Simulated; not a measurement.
# Ge2TmFe2Ga6Pr2, r2SCAN: a self-consistent calculation at fixed positions

Program: an electronic-structure code (development build), plane waves with its own PAW datasets. The cell is a stack of two films. It was generated, and needn't be a real material.

## Input

Lengths are in Å, energies in eV and positions fractional. Keys for the starting density, mixing and convergence are left out.

```yaml
crystal:
  lattice:
    - [5.157864, -0.004741, 0.081802]
    - [0.657477, 4.071387, 0.01171]
    - [0.197007, 0.003757, 12.64555]
  atoms:
    - { symbol: Ge, position: [0.911211, 0.737382, 0.267549] }
    - { symbol: Ge, position: [0.23603, 0.047251, 0.050802] }
    - { symbol: Tm, position: [0.551916, 0.255058, 0.153837] }
    - { symbol: Fe, position: [0.205148, 0.046385, 0.254843] }
    - { symbol: Fe, position: [0.008592, 0.613716, 0.078722] }
    - { symbol: Ga, position: [0.030698, 0.548086, 0.543568] }
    - { symbol: Ga, position: [0.960095, 0.547683, 0.900342] }
    - { symbol: Ga, position: [0.528888, 0.478355, 0.399679] }
    - { symbol: Ga, position: [0.497133, 0.527513, 0.732782] }
    - { symbol: Ga, position: [0.994744, 0.983004, 0.417781] }
    - { symbol: Ga, position: [0.994208, 0.127528, 0.727361] }
    - { symbol: Pr, position: [0.492181, 0.035819, 0.592812] }
    - { symbol: Pr, position: [0.507009, 0.067544, 0.882007] }
kpoints:
  mp_grid: { grid: [4, 5, 2], shift: [0.0, 0.5, 0.5] }
magnetization:
  spin_polarized: false
scf:
  occupations: { method: fermi_dirac }
  lower_state_search: standard
hamiltonian:
  pseudopotentials: { kind: paw }
  xc: r2scan
basis:
  ecutwfc: 500
```

## Result

- Free energy: -67132.1892 eV per cell, -5164.0146 eV per atom (its zero depends on the PAW datasets)
- Energy extrapolated to zero smearing: -67131.6596 eV per cell
- Valence electrons: 187
- k-points at the start of the run: 20
- Spin: not polarised

Electrons near each atom are the smooth valence density's integral over a sphere (radii in Å: Ge 1.40, Tm 1.40, Fe 1.40, Ga 1.40, Pr 1.40). The spheres may overlap, only waves up to 11 Å⁻¹ are summed, and the values aren't ionic charges.

| Atom | Electrons |
|---|---|
| Ge 1 | 13.31 |
| Ge 2 | 13.46 |
| Tm 3 | 21.10 |
| Fe 4 | 15.92 |
| Fe 5 | 15.78 |
| Ga 6 | 11.96 |
| Ga 7 | 12.03 |
| Ga 8 | 11.78 |
| Ga 9 | 12.26 |
| Ga 10 | 12.31 |
| Ga 11 | 11.88 |
| Pr 12 | 10.52 |
| Pr 13 | 10.61 |

Long-wave Fourier components of the smooth valence density, as its integral over the cell times exp(-iG·r), in electrons:

| h k l | d, Å | Re | Im |
|---|---|---|---|
| 0 0 1 | 12.641 | 9.94 | -22.0 |
| 0 0 2 | 6.320 | -10.6 | -14.2 |
| 1 0 0 | 5.091 | 14.0 | -10.6 |
| 1 0 1 | 4.774 | -6.51 | -12.4 |
| 1 0 -1 | 4.672 | 5.49 | 0.93 |
| 0 0 3 | 4.214 | -8.29 | -11.1 |
| 0 1 0 | 4.072 | 3.87 | -10.3 |
| 1 0 2 | 4.026 | 3.23 | 4.05 |
| 1 0 -2 | 3.906 | 20.2 | -13.9 |
| 0 1 1 | 3.877 | 1.83 | -18.6 |
| 0 1 -1 | 3.875 | -0.56 | 4.50 |
| 1 1 0 | 3.458 | -6.32 | 12.3 |
| 0 1 2 | 3.424 | -25.0 | 7.46 |
| 0 1 -2 | 3.422 | 3.21 | 10.9 |

This state isn't known to be the ground state.
